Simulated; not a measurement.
# S2Na3K, r2SCAN: a self-consistent calculation at fixed positions

Program: an electronic-structure code (development build), plane waves with its own PAW datasets. The cell is a crystal's, with a point defect. It was generated, and needn't be a real material.

## Input

Lengths are in Å, energies in eV and positions fractional. Keys for the starting density, mixing and convergence are left out.

```yaml
crystal:
  lattice:
    - [-3.358113, 6.700637, 3.326449]
    - [3.397157, -0.028428, 3.42235]
    - [3.361037, 3.347934, 0.007692]
  atoms:
    - { symbol: S, position: [0.991349, 0.98219, 0.010415] }
    - { symbol: S, position: [0.497579, 0.481115, 0.987928] }
    - { symbol: Na, position: [0.13069, 0.382377, 0.22964] }
    - { symbol: K, position: [0.636749, 0.853904, 0.239483] }
    - { symbol: Na, position: [0.367455, 0.126161, 0.761808] }
    - { symbol: Na, position: [0.864831, 0.656597, 0.774117] }
kpoints:
  mp_grid: { grid: [3, 5, 5], shift: [0.5, 0.5, 0.0] }
magnetization:
  spin_polarized: false
scf:
  occupations: { method: fermi_dirac }
  lower_state_search: "off"
hamiltonian:
  pseudopotentials: { kind: paw }
  xc: r2scan
basis:
  ecutwfc: 500
```

## Result

- Free energy: -7826.9682 eV per cell, -1304.4947 eV per atom (its zero depends on the PAW datasets)
- Energy extrapolated to zero smearing: -7826.9682 eV per cell
- Valence electrons: 48
- k-points at the start of the run: 38
- Spin: not polarised

Electrons near each atom are the smooth valence density's integral over a sphere (radii in Å: S 1.32, Na 1.40, K 1.40). The spheres may overlap, only waves up to 11 Å⁻¹ are summed, and the values aren't ionic charges.

| Atom | Electrons |
|---|---|
| S 1 | 5.32 |
| S 2 | 5.34 |
| Na 3 | 8.24 |
| K 4 | 7.96 |
| Na 5 | 8.26 |
| Na 6 | 8.28 |

Long-wave Fourier components of the smooth valence density, as its integral over the cell times exp(-iG·r), in electrons:

| h k l | d, Å | Re | Im |
|---|---|---|---|
| 1 0 0 | 7.729 | 0.35 | 0.22 |
| 0 1 0 | 4.120 | -0.51 | 0.94 |
| 0 1 1 | 4.073 | -1.34 | 2.33 |
| 1 0 1 | 4.055 | 0.13 | -1.36 |
| 1 -1 0 | 3.938 | 11.5 | -1.64 |
| 1 1 1 | 3.894 | 4.41 | 0.37 |
| 0 0 1 | 3.883 | 10.8 | 1.14 |
| 2 0 0 | 3.865 | 4.80 | 1.68 |
| 1 1 0 | 3.394 | -19.9 | 1.88 |
| 1 -1 -1 | 3.369 | -19.1 | -1.93 |
| 2 0 1 | 3.356 | -19.9 | 0.56 |
| 2 -1 0 | 3.108 | 1.13 | 3.64 |
| 2 1 1 | 3.085 | 0.02 | -0.21 |
| 1 0 -1 | 3.081 | 1.66 | 1.84 |

This state isn't known to be the ground state.
